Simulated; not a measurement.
# Ag2Cd4As2Se8, r2SCAN: a self-consistent calculation at fixed positions

Program: an electronic-structure code (development build), plane waves with its own PAW datasets. The cell is a slab in vacuum. It was generated, and needn't be a real material.

## Input

Lengths are in Å, energies in eV and positions fractional. Keys for the starting density, mixing and convergence are left out.

```yaml
crystal:
  lattice:
    - [6.683635, 0.0, 0.0]
    - [0.009659, 8.243689, 0.0]
    - [0.0, 0.0, 22.07810511]
  atoms:
    - { symbol: Ag, position: [0.510219, 0.994446, 0.4544945] }
    - { symbol: Ag, position: [0.034116, 0.507091, 0.54953242] }
    - { symbol: Cd, position: [0.500944, 0.254777, 0.61500319] }
    - { symbol: Cd, position: [0.026499, 0.272718, 0.40684883] }
    - { symbol: Cd, position: [0.52439, 0.723025, 0.60312499] }
    - { symbol: Cd, position: [0.999681, 0.77029, 0.403697] }
    - { symbol: As, position: [0.543886, 0.514147, 0.43477487] }
    - { symbol: As, position: [0.013138, 0.037409, 0.56103008] }
    - { symbol: Se, position: [0.386671, 0.262236, 0.40519459] }
    - { symbol: Se, position: [0.894621, 0.257729, 0.59017978] }
    - { symbol: Se, position: [0.416661, 0.719552, 0.38499681] }
    - { symbol: Se, position: [0.882803, 0.786968, 0.61320871] }
    - { symbol: Se, position: [0.347138, 0.006892, 0.54441634] }
    - { symbol: Se, position: [0.855714, 0.494381, 0.4410613] }
    - { symbol: Se, position: [0.415106, 0.499465, 0.54811357] }
    - { symbol: Se, position: [0.904777, 0.984615, 0.44577305] }
kpoints:
  mp_grid: { grid: [3, 3, 1], shift: [0.5, 0.0, 0.0] }
magnetization:
  spin_polarized: false
scf:
  occupations: { method: gaussian, width: 0.0688 }
  lower_state_search: "off"
hamiltonian:
  pseudopotentials: { kind: paw }
  xc: r2scan
efield:
  axis: 3
  dipole_correction: true
basis:
  ecutwfc: 500
```

## Result

- Free energy: -101830.1328 eV per cell, -6364.3833 eV per atom (its zero depends on the PAW datasets)
- Energy extrapolated to zero smearing: -101830.1328 eV per cell
- Valence electrons: 276
- k-points at the start of the run: 5
- Spin: not polarised

Electrons near each atom are the smooth valence density's integral over a sphere (radii in Å: Ag 1.40, Cd 1.40, As 1.40, Se 1.40). The spheres may overlap, only waves up to 11 Å⁻¹ are summed, and the values aren't ionic charges.

| Atom | Electrons |
|---|---|
| Ag 1 | 18.21 |
| Ag 2 | 18.10 |
| Cd 3 | 18.65 |
| Cd 4 | 18.94 |
| Cd 5 | 18.83 |
| Cd 6 | 19.05 |
| As 7 | 14.58 |
| As 8 | 14.45 |
| Se 9 | 15.18 |
| Se 10 | 15.43 |
| Se 11 | 15.17 |
| Se 12 | 15.04 |
| Se 13 | 15.36 |
| Se 14 | 15.61 |
| Se 15 | 15.24 |
| Se 16 | 15.52 |

Long-wave Fourier components of the smooth valence density, as its integral over the cell times exp(-iG·r), in electrons:

| h k l | d, Å | Re | Im |
|---|---|---|---|
| 0 0 1 | 22.078 | -237 | 0.49 |
| 0 0 2 | 11.039 | 138 | 1.40 |
| 0 1 0 | 8.244 | -5.61 | -1.13 |
| 0 1 1 | 7.723 | 7.50 | 5.10 |
| 0 1 -1 | 7.723 | 0.55 | 0.30 |
| 0 0 3 | 7.359 | -19.3 | -5.78 |
| 1 0 0 | 6.684 | -1.26 | 2.15 |
| 0 1 2 | 6.605 | -4.64 | -8.73 |
| 0 1 -2 | 6.605 | 4.78 | -3.22 |
| 1 0 1 | 6.397 | -10.1 | -8.96 |
| 1 0 -1 | 6.397 | 8.23 | 6.62 |
| 1 0 2 | 5.717 | 15.0 | 9.86 |
| 1 0 -2 | 5.717 | -4.24 | -12.5 |
| 0 0 4 | 5.519 | -76.2 | 10.0 |

This state isn't known to be the ground state.
